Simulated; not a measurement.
# OsMgBa2O6, PBE +U: a self-consistent calculation at fixed positions

Program: an electronic-structure code (development build), plane waves with its own PAW datasets. The cell is a known structure type with other elements put in, at an estimated volume. It was generated, and needn't be a real material.

## Input

Lengths are in Å, energies in eV and positions fractional. Keys for the starting density, mixing and convergence are left out.

```yaml
crystal:
  lattice:
    - [0.0, 4.03383181, 4.03383181]
    - [4.03383181, 0.0, 4.03383181]
    - [4.03383181, 4.03383181, 0.0]
  atoms:
    - { symbol: Os, position: [0.0, 0.0, 0.0], spin: 2.0 }
    - { symbol: Mg, position: [0.5, 0.5, 0.5] }
    - { symbol: Ba, position: [0.25, 0.25, 0.25] }
    - { symbol: Ba, position: [0.75, 0.75, 0.75] }
    - { symbol: O, position: [0.760298408, 0.239701592, 0.239701592] }
    - { symbol: O, position: [0.239701592, 0.760298408, 0.760298408] }
    - { symbol: O, position: [0.239701592, 0.760298408, 0.239701592] }
    - { symbol: O, position: [0.760298408, 0.239701592, 0.760298408] }
    - { symbol: O, position: [0.239701592, 0.239701592, 0.760298408] }
    - { symbol: O, position: [0.760298408, 0.760298408, 0.239701592] }
kpoints:
  mp_grid: { grid: [4, 4, 4], shift: [0.0, 0.0, 0.0] }
magnetization:
  spin_polarized: true
scf:
  occupations: { method: gaussian, width: 0.0152 }
hamiltonian:
  pseudopotentials: { kind: paw }
  xc: pbe
  hubbard:
    projectors: all-electron-ortho-atomic
    sites: [{ species: Os, l: d, u_eff: 1.52 }]
basis:
  ecutwfc: 420
```

## Result

- Free energy: -28617.7389 eV per cell, -2861.7739 eV per atom (its zero depends on the PAW datasets)
- Energy extrapolated to zero smearing: -28617.7380 eV per cell
- Valence electrons: 82
- k-points at the start of the run: 8
- Spin: collinear
- Total spin moment of the cell: about 2.0 μB

Electrons near each atom are the smooth valence density's integral over a sphere (radii in Å: Os 1.40, Mg 1.40, Ba 1.40, O 0.95). The spheres may overlap, only waves up to 11 Å⁻¹ are summed, and the values aren't ionic charges. The spin moments are the program's own, from other spheres that don't overlap.

| Atom | Electrons | Spin moment, μB |
|---|---|---|
| Os 1 | 15.73 | 0.88 |
| Mg 2 | 9.54 | 0.00 |
| Ba 3 | 7.42 | 0.01 |
| Ba 4 | 7.42 | 0.01 |
| O 5 | 5.72 | 0.07 |
| O 6 | 5.72 | 0.07 |
| O 7 | 5.72 | 0.07 |
| O 8 | 5.72 | 0.07 |
| O 9 | 5.72 | 0.07 |
| O 10 | 5.72 | 0.07 |

Eigenvalues of the Hubbard occupation matrices (spin up; spin down):

- Os 1 5d: 0.47 0.47 0.85 0.85 0.85; 0.44 0.44 0.44 0.45 0.45

Long-wave Fourier components of the smooth valence density, as its integral over the cell times exp(-iG·r), in electrons:

| h k l | d, Å | Re | Im |
|---|---|---|---|
| 0 0 1 | 4.658 | 5.86 | 0.00 |
| 0 1 0 | 4.658 | 5.86 | 0.00 |
| 1 0 0 | 4.658 | 5.86 | 0.00 |
| 1 1 1 | 4.658 | 5.86 | 0.00 |
| 0 1 1 | 4.034 | 18.9 | 0.00 |
| 1 0 1 | 4.034 | 18.9 | 0.00 |
| 1 1 0 | 4.034 | 18.9 | 0.00 |
| 0 1 -1 | 2.852 | 12.9 | 0.00 |
| 1 0 -1 | 2.852 | 12.9 | 0.00 |
| 1 1 2 | 2.852 | 12.9 | 0.00 |
| 1 -1 0 | 2.852 | 12.9 | 0.00 |
| 1 2 1 | 2.852 | 12.9 | 0.00 |
| 2 1 1 | 2.852 | 12.9 | 0.00 |
| 0 0 2 | 2.329 | -12.6 | 0.00 |

This state isn't known to be the ground state.
